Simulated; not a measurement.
# Dy4I2Rh4, a composed functional: a self-consistent calculation at fixed positions

Program: an electronic-structure code (development build), plane waves with its own PAW datasets. The cell is a known structure type with other elements put in, then strained and with its atoms displaced. It was generated, and needn't be a real material.

## Input

Lengths are in Å, energies in eV and positions fractional. Keys for the starting density, mixing and convergence are left out.

```yaml
crystal:
  lattice:
    - [8.045245, 0.211132, -0.03038]
    - [0.211132, 8.172205, 0.102984]
    - [-0.014335, 0.048594, 3.79273]
  atoms:
    - { symbol: Dy, position: [0.168718, 0.67734, 0.501879] }
    - { symbol: Dy, position: [0.331235, 0.172608, 0.498991] }
    - { symbol: Dy, position: [0.8244, 0.321609, 0.49388] }
    - { symbol: Dy, position: [0.674233, 0.825306, 0.506785] }
    - { symbol: I, position: [0.004039, 9.4e-05, 0.992769] }
    - { symbol: I, position: [0.499329, 0.50214, 0.00732] }
    - { symbol: Rh, position: [0.371176, 0.873672, 0.999432] }
    - { symbol: Rh, position: [0.127542, 0.373394, 0.004452] }
    - { symbol: Rh, position: [0.622134, 0.124796, 0.989419] }
    - { symbol: Rh, position: [0.869902, 0.619386, 0.012895] }
kpoints:
  mp_grid: { grid: [3, 3, 5], shift: [0.0, 0.5, 0.0] }
magnetization:
  spin_polarized: false
scf:
  occupations: { method: fermi_dirac, width: 0.103 }
  lower_state_search: standard
hamiltonian:
  pseudopotentials: { kind: paw }
  xc: { exchange: r2scan, correlation: pbesol }
basis:
  ecutwfc: 500
```

## Result

- Free energy: -83273.1615 eV per cell, -8327.3161 eV per atom (its zero depends on the PAW datasets)
- Energy extrapolated to zero smearing: -83272.5411 eV per cell
- Valence electrons: 182
- k-points at the start of the run: 23
- Spin: not polarised

Electrons near each atom are the smooth valence density's integral over a sphere (radii in Å: Dy 1.40, I 1.40, Rh 1.40). The spheres may overlap, only waves up to 11 Å⁻¹ are summed, and the values aren't ionic charges.

| Atom | Electrons |
|---|---|
| Dy 1 | 17.76 |
| Dy 2 | 17.79 |
| Dy 3 | 17.76 |
| Dy 4 | 17.78 |
| I 5 | 15.08 |
| I 6 | 15.07 |
| Rh 7 | 16.18 |
| Rh 8 | 16.19 |
| Rh 9 | 16.20 |
| Rh 10 | 16.21 |

Long-wave Fourier components of the smooth valence density, as its integral over the cell times exp(-iG·r), in electrons:

| h k l | d, Å | Re | Im |
|---|---|---|---|
| 0 1 0 | 8.162 | 0.52 | -0.15 |
| 1 0 0 | 8.037 | -0.63 | -0.09 |
| 1 1 0 | 5.882 | -15.2 | -0.56 |
| 1 -1 0 | 5.583 | -15.8 | -1.67 |
| 0 2 0 | 4.081 | -10.3 | -0.67 |
| 2 0 0 | 4.018 | -9.74 | -0.71 |
| 0 0 1 | 3.792 | 16.7 | -0.37 |
| 1 2 0 | 3.718 | -4.63 | 0.77 |
| 2 1 0 | 3.682 | 7.68 | -1.11 |
| 1 -2 0 | 3.564 | 4.64 | -0.86 |
| 2 -1 0 | 3.533 | -6.68 | 0.28 |
| 0 1 1 | 3.473 | -1.15 | 2.78 |
| 1 0 -1 | 3.441 | -0.24 | -0.21 |
| 1 0 1 | 3.418 | -0.30 | -1.94 |

This state isn't known to be the ground state.
